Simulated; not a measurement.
# Al3Tm2Si2, PBE: a self-consistent calculation at fixed positions

Program: an electronic-structure code (development build), plane waves with its own PAW datasets. The cell is a slab in vacuum. It was generated, and needn't be a real material.

## Input

Lengths are in Å, energies in eV and positions fractional. Keys for the starting density, mixing and convergence are left out.

```yaml
crystal:
  lattice:
    - [6.348176, 0.0, 0.0]
    - [1.168159, -5.073056, 0.0]
    - [0.0, 0.0, 19.98287583]
  atoms:
    - { symbol: Al, position: [0.058323, 0.845383, 0.49090287] }
    - { symbol: Tm, position: [0.7112, 0.201514, 0.4253642] }
    - { symbol: Tm, position: [0.335788, 0.485406, 0.5746358] }
    - { symbol: Al, position: [0.863306, 0.344634, 0.52984179] }
    - { symbol: Al, position: [0.109545, 0.349934, 0.43102284] }
    - { symbol: Si, position: [0.331151, 0.041907, 0.50274304] }
    - { symbol: Si, position: [0.647369, 0.650791, 0.47949989] }
kpoints:
  mp_grid: { grid: [3, 4, 1], shift: [0.0, 0.5, 0.0] }
magnetization:
  spin_polarized: false
scf:
  occupations: { method: fermi_dirac, width: 0.041 }
  lower_state_search: "off"
hamiltonian:
  pseudopotentials: { kind: paw }
  xc: pbe
efield:
  axis: 3
  dipole_correction: true
basis:
  ecutwfc: 420
```

## Result

- Free energy: -28701.4131 eV per cell, -4100.2019 eV per atom (its zero depends on the PAW datasets)
- Energy extrapolated to zero smearing: -28701.3317 eV per cell
- Valence electrons: 63
- k-points at the start of the run: 6
- Spin: not polarised

Electrons near each atom are the smooth valence density's integral over a sphere (radii in Å: Al 1.40, Tm 1.40, Si 1.40). The spheres may overlap, only waves up to 11 Å⁻¹ are summed, and the values aren't ionic charges.

| Atom | Electrons |
|---|---|
| Al 1 | 2.25 |
| Tm 2 | 21.13 |
| Tm 3 | 20.92 |
| Al 4 | 2.48 |
| Al 5 | 2.14 |
| Si 6 | 3.53 |
| Si 7 | 3.52 |

Long-wave Fourier components of the smooth valence density, as its integral over the cell times exp(-iG·r), in electrons:

| h k l | d, Å | Re | Im |
|---|---|---|---|
| 0 0 1 | 19.983 | -56.8 | -1.31 |
| 0 0 2 | 9.991 | 40.0 | 2.15 |
| 0 0 3 | 6.661 | -17.8 | -2.31 |
| 1 0 0 | 6.186 | -13.7 | 1.65 |
| 1 0 1 | 5.910 | 28.3 | -4.31 |
| 1 0 -1 | 5.910 | -3.83 | 1.34 |
| 1 0 2 | 5.260 | -36.3 | 5.81 |
| 1 0 -2 | 5.260 | 20.0 | -3.82 |
| 0 1 0 | 5.073 | -13.6 | -20.4 |
| 0 0 4 | 4.996 | -3.95 | 1.95 |
| 0 1 1 | 4.917 | 4.49 | 7.23 |
| 0 1 -1 | 4.917 | 19.4 | 28.7 |
| 1 0 3 | 4.533 | 35.9 | -5.73 |
| 1 0 -3 | 4.533 | -30.9 | 5.23 |

This state isn't known to be the ground state.
